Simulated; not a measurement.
# Sr2AuO3, PBE: a self-consistent calculation at fixed positions

Program: an electronic-structure code (development build), plane waves with its own PAW datasets. The cell is a known structure type with other elements put in, then strained and with its atoms displaced. It was generated, and needn't be a real material.

## Input

Lengths are in Å, energies in eV and positions fractional. Keys for the starting density, mixing and convergence are left out.

```yaml
crystal:
  lattice:
    - [-0.000994, 3.515935, 0.077476]
    - [3.99333, -0.001113, 0.050785]
    - [1.914042, 1.617063, -6.463218]
  atoms:
    - { symbol: Sr, position: [0.368707, 0.333427, 0.290185] }
    - { symbol: Sr, position: [0.648358, 0.624545, 0.702977] }
    - { symbol: Au, position: [0.988907, 0.015219, 0.986987] }
    - { symbol: O, position: [0.000754, 0.495294, 0.004097] }
    - { symbol: O, position: [0.166247, 0.176032, 0.691753] }
    - { symbol: O, position: [0.797937, 0.850094, 0.31723] }
kpoints:
  mp_grid: { grid: [5, 5, 3], shift: [0.0, 0.0, 0.5] }
magnetization:
  spin_polarized: false
scf:
  occupations: { method: cold, width: 0.0829 }
  lower_state_search: "off"
hamiltonian:
  pseudopotentials: { kind: paw }
  xc: pbe
basis:
  ecutwfc: 420
```

## Result

- Free energy: -21942.8996 eV per cell, -3657.1499 eV per atom (its zero depends on the PAW datasets)
- Energy extrapolated to zero smearing: -21942.8990 eV per cell
- Valence electrons: 57
- k-points at the start of the run: 38
- Spin: not polarised

Electrons near each atom are the smooth valence density's integral over a sphere (radii in Å: Sr 1.40, Au 1.40, O 0.95). The spheres may overlap, only waves up to 11 Å⁻¹ are summed, and the values aren't ionic charges.

| Atom | Electrons |
|---|---|
| Sr 1 | 8.14 |
| Sr 2 | 8.14 |
| Au 3 | 18.41 |
| O 4 | 5.77 |
| O 5 | 5.70 |
| O 6 | 5.62 |

Long-wave Fourier components of the smooth valence density, as its integral over the cell times exp(-iG·r), in electrons:

| h k l | d, Å | Re | Im |
|---|---|---|---|
| 0 0 1 | 6.521 | 13.8 | 1.23 |
| 0 1 0 | 3.845 | 6.82 | -2.86 |
| 0 1 1 | 3.791 | 7.69 | -1.97 |
| 1 0 0 | 3.430 | 14.7 | 1.71 |
| 1 0 1 | 3.356 | 18.0 | 2.53 |
| 0 0 2 | 3.260 | 1.56 | 1.82 |
| 0 1 -1 | 2.978 | 6.51 | -0.86 |
| 0 1 2 | 2.904 | 6.56 | 3.54 |
| 1 0 -1 | 2.793 | 14.4 | -1.82 |
| 1 0 2 | 2.676 | 14.1 | 1.65 |
| 1 -1 0 | 2.639 | 21.8 | 1.98 |
| 1 1 1 | 2.636 | 22.0 | 1.39 |
| 1 1 0 | 2.487 | -0.42 | -0.59 |
| 1 -1 -1 | 2.460 | 0.10 | 0.29 |

This state isn't known to be the ground state.
